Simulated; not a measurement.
# In2O6B2, a composed functional: a self-consistent calculation at fixed positions

Program: an electronic-structure code (development build), plane waves with its own PAW datasets. The cell matches entry 2010257 of the Crystallography Open Database, at 1.013 times its volume per atom.

## Input

Lengths are in Å, energies in eV and positions fractional. Keys for the starting density, mixing and convergence are left out.

```yaml
crystal:
  lattice:
    - [2.42144, 4.194053, 0.0]
    - [-2.42144, 4.194053, 0.0]
    - [-2.42144, 1.398014, 5.168605]
  atoms:
    - { symbol: In, position: [0.0, 0.0, 0.0] }
    - { symbol: In, position: [0.5, 0.0, 0.5] }
    - { symbol: O, position: [0.9638, 0.7862, 0.75] }
    - { symbol: O, position: [0.25, 0.2138, 0.75] }
    - { symbol: O, position: [0.5362, 0.5, 0.75] }
    - { symbol: O, position: [0.0362, 0.2138, 0.25] }
    - { symbol: O, position: [0.75, 0.7862, 0.25] }
    - { symbol: O, position: [0.4638, 0.5, 0.25] }
    - { symbol: B, position: [0.25, 0.5, 0.75] }
    - { symbol: B, position: [0.75, 0.5, 0.25] }
kpoints:
  mp_grid: { grid: [3, 3, 2], shift: [0, 0, 0] }
magnetization:
  spin_polarized: false
scf:
  occupations: { method: fermi_dirac }
hamiltonian:
  pseudopotentials: { kind: paw }
  xc: { preset: r2scan0, exx: 0.288 }
basis:
  ecutwfc: 500
```

## Result

The hybrid ran on the mesh above. Its free energy and density were then corrected to a 5×5×4 mesh, by adding the change that an r2SCAN run showed between the two meshes.

- Free energy: -14952.4748 eV per cell, -1495.2475 eV per atom (its zero depends on the PAW datasets)
- Valence electrons: 68
- k-points at the start of the run: 8
- Spin: not polarised

Electrons near each atom are the smooth valence density's integral over a sphere (radii in Å: In 1.40, O 0.95, B 1.15). The spheres may overlap, only waves up to 11 Å⁻¹ are summed, and the values aren't ionic charges.

| Atom | Electrons |
|---|---|
| In 1 | 11.50 |
| In 2 | 11.50 |
| O 3 | 5.94 |
| O 4 | 5.94 |
| O 5 | 5.94 |
| O 6 | 5.94 |
| O 7 | 5.94 |
| O 8 | 5.94 |
| B 9 | 5.19 |
| B 10 | 5.19 |

Long-wave Fourier components of the smooth valence density, as its integral over the cell times exp(-iG·r), in electrons:

| h k l | d, Å | Re | Im |
|---|---|---|---|
| 1 0 -1 | 3.689 | 8.82 | 0.00 |
| 1 1 1 | 3.689 | 8.82 | 0.00 |
| 0 1 0 | 3.689 | 8.82 | 0.00 |
| 0 1 2 | 2.847 | 21.2 | 0.00 |
| 1 0 1 | 2.847 | 21.2 | 0.00 |
| 1 1 -1 | 2.847 | 21.2 | 0.00 |
| 0 0 2 | 2.584 | -13.2 | 0.00 |
| 1 2 1 | 2.421 | 3.33 | 0.00 |
| 1 -1 -1 | 2.421 | 3.33 | 0.00 |
| 2 1 0 | 2.421 | 3.33 | 0.00 |
| 1 2 2 | 2.193 | 16.6 | 0.00 |
| 1 -1 0 | 2.193 | 16.6 | 0.00 |
| 1 -1 -2 | 2.193 | -16.6 | 0.00 |
| 2 1 1 | 2.193 | -16.6 | 0.00 |

This state isn't known to be the ground state.
